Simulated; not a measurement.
# K2Sn2As2, r2SCANh: a self-consistent calculation at fixed positions

Program: an electronic-structure code (development build), plane waves with its own PAW datasets. The cell is strained, with displaced atoms. It was generated, and needn't be a real material.

## Input

Lengths are in Å, energies in eV and positions fractional. Keys for the starting density, mixing and convergence are left out.

```yaml
crystal:
  lattice:
    - [4.044598, -0.007516, -0.042381]
    - [-2.028809, 3.590686, 0.041941]
    - [-0.132411, 0.07486, 12.918715]
  atoms:
    - { symbol: K, position: [0.351173, 0.682252, 0.003796] }
    - { symbol: K, position: [0.699176, 0.37493, 0.483082] }
    - { symbol: Sn, position: [0.039348, 0.01977, 0.281353] }
    - { symbol: Sn, position: [0.014362, 0.003203, 0.778573] }
    - { symbol: As, position: [0.381967, 0.71642, 0.688349] }
    - { symbol: As, position: [0.613584, 0.303823, 0.186086] }
kpoints:
  mp_grid: { grid: [3, 3, 1], shift: [0, 0, 0] }
magnetization:
  spin_polarized: false
scf:
  occupations: { method: methfessel_paxton, width: 0.0798 }
hamiltonian:
  pseudopotentials: { kind: paw }
  xc: r2scanh
basis:
  ecutwfc: 500
```

## Result

The hybrid ran on the mesh above. Its free energy and density were then corrected to a 5×5×2 mesh, by adding the change that an r2SCAN run showed between the two meshes.

- Free energy: -24892.7428 eV per cell, -4148.7905 eV per atom (its zero depends on the PAW datasets)
- Valence electrons: 76
- k-points at the start of the run: 5
- Spin: not polarised

Electrons near each atom are the smooth valence density's integral over a sphere (radii in Å: K 1.40, Sn 1.40, As 1.40). The spheres may overlap, only waves up to 11 Å⁻¹ are summed, and the values aren't ionic charges.

| Atom | Electrons |
|---|---|
| K 1 | 7.84 |
| K 2 | 7.84 |
| Sn 3 | 12.33 |
| Sn 4 | 12.30 |
| As 5 | 14.17 |
| As 6 | 14.21 |

Long-wave Fourier components of the smooth valence density, as the integral over the cell of the density times exp(-iG·r), in electrons:

| h k l | d, Å | Re | Im |
|---|---|---|---|
| 0 0 1 | 12.916 | 0.01 | -0.96 |
| 0 0 2 | 6.458 | -26.8 | -9.12 |
| 0 0 3 | 4.305 | 0.56 | -3.21 |
| 0 1 0 | 3.587 | 6.17 | 0.22 |
| 1 -1 0 | 3.528 | 3.40 | -2.66 |
| 1 0 0 | 3.518 | -3.63 | -2.49 |
| 0 1 1 | 3.466 | -19.9 | 2.94 |
| 0 1 -1 | 3.446 | 21.7 | -0.70 |
| 1 -1 -1 | 3.424 | 19.3 | 3.43 |
| 1 0 -1 | 3.405 | -14.5 | -4.58 |
| 1 0 1 | 3.383 | 10.8 | -3.20 |
| 1 -1 1 | 3.383 | -18.8 | 1.34 |
| 0 0 4 | 3.229 | 22.2 | 10.8 |
| 0 1 2 | 3.151 | -16.0 | 11.6 |

This state isn't known to be the ground state.
